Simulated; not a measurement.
# P8Si4, r2SCAN: a self-consistent calculation at fixed positions

Program: an electronic-structure code (development build), plane waves with its own PAW datasets. The cell is strained, with displaced atoms. It was generated, and needn't be a real material.

## Input

Lengths are in Å, energies in eV and positions fractional. Keys for the starting density, mixing and convergence are left out.

```yaml
crystal:
  lattice:
    - [5.884568, 0.014183, -0.058432]
    - [0.014183, 5.844678, 0.065409]
    - [-0.058432, 0.065409, 5.696094]
  atoms:
    - { symbol: P, position: [0.42041, 0.402908, 0.402316] }
    - { symbol: P, position: [0.123865, 0.546645, 0.883147] }
    - { symbol: P, position: [0.88051, 0.093531, 0.573828] }
    - { symbol: P, position: [0.694846, 0.921335, 0.117183] }
    - { symbol: P, position: [0.628755, 0.603592, 0.627808] }
    - { symbol: P, position: [0.861981, 0.392781, 0.157939] }
    - { symbol: P, position: [0.167035, 0.934117, 0.400584] }
    - { symbol: P, position: [0.375764, 0.156538, 0.879483] }
    - { symbol: Si, position: [0.995607, 0.017602, 0.951194] }
    - { symbol: Si, position: [0.539679, 0.986051, 0.493053] }
    - { symbol: Si, position: [0.54764, 0.505285, 0.990279] }
    - { symbol: Si, position: [0.05259, 0.462332, 0.48854] }
kpoints:
  mp_grid: { grid: [3, 3, 3], shift: [0.5, 0.0, 0.0] }
magnetization:
  spin_polarized: false
scf:
  occupations: { method: cold, width: 0.105 }
  lower_state_search: "off"
hamiltonian:
  pseudopotentials: { kind: paw }
  xc: r2scan
basis:
  ecutwfc: 500
```

## Result

- Free energy: -8625.8499 eV per cell, -718.8208 eV per atom (its zero depends on the PAW datasets)
- Energy extrapolated to zero smearing: -8625.8486 eV per cell
- Valence electrons: 56
- k-points at the start of the run: 14
- Spin: not polarised

Electrons near each atom are the smooth valence density's integral over a sphere (radii in Å: P 1.39, Si 1.40). The spheres may overlap, only waves up to 11 Å⁻¹ are summed, and the values aren't ionic charges.

| Atom | Electrons |
|---|---|
| P 1 | 4.84 |
| P 2 | 4.50 |
| P 3 | 5.04 |
| P 4 | 4.69 |
| P 5 | 4.89 |
| P 6 | 4.85 |
| P 7 | 4.63 |
| P 8 | 4.48 |
| Si 9 | 3.61 |
| Si 10 | 3.78 |
| Si 11 | 3.77 |
| Si 12 | 3.62 |

Long-wave Fourier components of the smooth valence density, as its integral over the cell times exp(-iG·r), in electrons:

| h k l | d, Å | Re | Im |
|---|---|---|---|
| 1 0 0 | 5.884 | -0.08 | 2.03 |
| 0 1 0 | 5.843 | -0.58 | -3.63 |
| 0 0 1 | 5.694 | -1.83 | 0.14 |
| 1 1 0 | 4.157 | 0.29 | 0.38 |
| 1 -1 0 | 4.135 | 2.63 | 1.41 |
| 1 0 -1 | 4.134 | -0.91 | 1.39 |
| 0 1 1 | 4.125 | -1.41 | -1.15 |
| 1 0 1 | 4.051 | 2.39 | 0.59 |
| 0 1 -1 | 4.033 | -0.87 | 0.54 |
| 1 -1 -1 | 3.395 | -0.64 | -2.09 |
| 1 1 1 | 3.360 | -3.03 | 0.57 |
| 1 1 -1 | 3.354 | -1.99 | 2.20 |
| 1 -1 1 | 3.299 | -1.13 | 1.03 |
| 2 0 0 | 2.942 | 2.01 | -0.97 |

This state isn't known to be the ground state.
